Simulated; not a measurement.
# Nb2Ni6, PBE +U: a self-consistent calculation at fixed positions

Program: an electronic-structure code (development build), plane waves with its own PAW datasets. The cell matches entry 1521755 of the Crystallography Open Database, at 1.029 times its volume per atom.

## Input

Lengths are in Å, energies in eV and positions fractional. Keys for the starting density, mixing and convergence are left out.

```yaml
crystal:
  lattice:
    - [0.0, 0.0, 7.48037618]
    - [3.6543808, 0.0, 0.0]
    - [0.0, 3.6543808, 0.0]
  atoms:
    - { symbol: Nb, position: [0.0, 0.0, 0.0] }
    - { symbol: Nb, position: [0.5, 0.5, 0.5] }
    - { symbol: Ni, position: [0.0, 0.5, 0.5] }
    - { symbol: Ni, position: [0.5, 0.0, 0.0] }
    - { symbol: Ni, position: [0.25, 0.0, 0.5] }
    - { symbol: Ni, position: [0.75, 0.5, 0.0] }
    - { symbol: Ni, position: [0.25, 0.5, 0.0] }
    - { symbol: Ni, position: [0.75, 0.0, 0.5] }
kpoints:
  mp_grid: { grid: [3, 5, 5], shift: [0.0, 0.0, 0.0] }
magnetization:
  spin_polarized: true
scf:
  occupations: { method: fermi_dirac }
hamiltonian:
  pseudopotentials: { kind: paw }
  xc: pbe
  hubbard:
    projectors: all-electron-ortho-atomic
    sites: [{ species: Ni, l: d, u_eff: 5.27 }]
basis:
  ecutwfc: 420
```

## Result

- Free energy: -44130.0417 eV per cell, -5516.2552 eV per atom (its zero depends on the PAW datasets)
- Energy extrapolated to zero smearing: -44130.0040 eV per cell
- Valence electrons: 134
- k-points at the start of the run: 12
- Spin: collinear, with every site's spin moment under 0.01 μB

Electrons near each atom are the smooth valence density's integral over a sphere (radii in Å: Nb 1.40, Ni 1.38). The spheres may overlap, only waves up to 11 Å⁻¹ are summed, and the values aren't ionic charges.

| Atom | Electrons |
|---|---|
| Nb 1 | 11.46 |
| Nb 2 | 11.46 |
| Ni 3 | 18.01 |
| Ni 4 | 18.01 |
| Ni 5 | 17.98 |
| Ni 6 | 17.98 |
| Ni 7 | 17.98 |
| Ni 8 | 17.98 |

Long-wave Fourier components of the smooth valence density, as the integral over the cell of the density times exp(-iG·r), in electrons:

| h k l | d, Å | Re | Im |
|---|---|---|---|
| 2 0 0 | 3.740 | -13.4 | 0.00 |
| 1 0 1 | 3.284 | -13.8 | 0.00 |
| 1 0 -1 | 3.284 | -13.8 | 0.00 |
| 1 1 0 | 3.284 | -13.8 | 0.00 |
| 1 -1 0 | 3.284 | -13.8 | 0.00 |
| 0 1 1 | 2.584 | -14.1 | 0.00 |
| 0 1 -1 | 2.584 | -14.1 | 0.00 |
| 2 1 1 | 2.126 | 74.4 | 0.00 |
| 2 1 -1 | 2.126 | 74.4 | 0.00 |
| 2 -1 1 | 2.126 | 74.4 | 0.00 |
| 2 -1 -1 | 2.126 | 74.4 | 0.00 |
| 3 0 1 | 2.060 | -13.7 | 0.00 |
| 3 0 -1 | 2.060 | -13.7 | 0.00 |
| 3 1 0 | 2.060 | -13.7 | 0.00 |

This state isn't known to be the ground state.
